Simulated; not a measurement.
# Co2TaGa, PBEsol with spin-orbit coupling: a self-consistent calculation at fixed positions

Program: an electronic-structure code (development build), plane waves with its own PAW datasets. The cell is strained, with displaced atoms. It was generated, and needn't be a real material.

## Input

Lengths are in Å, energies in eV and positions fractional. Keys for the starting density, mixing and convergence are left out.

```yaml
crystal:
  lattice:
    - [9.2e-05, 2.897382, 2.898633]
    - [2.898401, -0.000149, 2.898874]
    - [2.898166, 2.897388, 8.6e-05]
  atoms:
    - { symbol: Co, position: [0.263321, 0.255174, 0.22449], spin: 3, spin_axis: [0.7072, 0.70701, 2.0e-05] }
    - { symbol: Co, position: [0.782752, 0.700171, 0.767617], spin: 3, spin_axis: [0.7072, 0.70701, 2.0e-05] }
    - { symbol: Ta, position: [0.490214, 0.535674, 0.491422] }
    - { symbol: Ga, position: [0.988815, 0.038339, 0.998177] }
kpoints:
  mp_grid: { grid: [5, 5, 5], shift: [0.0, 0.0, 0.0] }
magnetization:
  noncollinear: true
  spin_orbit: true
scf:
  occupations: { method: fermi_dirac }
hamiltonian:
  pseudopotentials: { kind: paw_fr }
  xc: pbesol
basis:
  ecutwfc: 420
```

## Result

- Free energy: -23759.3992 eV per cell, -5939.8498 eV per atom (its zero depends on the PAW datasets)
- Energy extrapolated to zero smearing: -23759.3499 eV per cell
- Valence electrons: 60
- k-points at the start of the run: 125
- Spin: spinor wavefunctions
- Total spin moment of the cell: about (0.9, 0.4, -0.7) μB

Electrons near each atom are the smooth valence density's integral over a sphere (radii in Å: Co 1.39, Ta 1.40, Ga 1.40). The spheres may overlap, only waves up to 11 Å⁻¹ are summed, and the values aren't ionic charges. The spin moments are the program's own, under a smooth weight round each atom that overlaps its neighbours', so an atom can show some of a neighbour's spin and they needn't add up to the total.

| Atom | Electrons | Spin moment (x, y, z), μB |
|---|---|---|
| Co 1 | 17.25 | 0.44, 0.20, -0.34 |
| Co 2 | 17.35 | 0.44, 0.20, -0.34 |
| Ta 3 | 11.55 | 0.01, 0.01, -0.01 |
| Ga 4 | 12.70 | 0.02, 0.01, -0.01 |

Long-wave Fourier components of the smooth valence density, as the integral over the cell of the density times exp(-iG·r), in electrons:

| h k l | d, Å | Re | Im |
|---|---|---|---|
| 0 1 0 | 3.347 | -2.44 | -1.29 |
| 1 1 1 | 3.346 | 1.51 | -0.73 |
| 0 0 1 | 3.346 | 5.86 | -0.20 |
| 1 0 0 | 3.346 | 3.84 | -0.02 |
| 1 1 0 | 2.899 | -9.68 | -2.46 |
| 0 1 1 | 2.898 | -9.58 | -7.25 |
| 1 0 1 | 2.897 | -9.02 | 4.42 |
| 1 2 1 | 2.050 | 28.9 | -0.81 |
| 1 0 -1 | 2.049 | 29.7 | -2.84 |
| 0 1 -1 | 2.049 | 28.7 | -0.58 |
| 2 1 1 | 2.049 | 29.9 | -3.21 |
| 1 -1 0 | 2.049 | 28.3 | -2.19 |
| 1 1 2 | 2.049 | 29.8 | -0.36 |
| 1 2 0 | 1.748 | 7.99 | -0.91 |

This state isn't known to be the ground state.
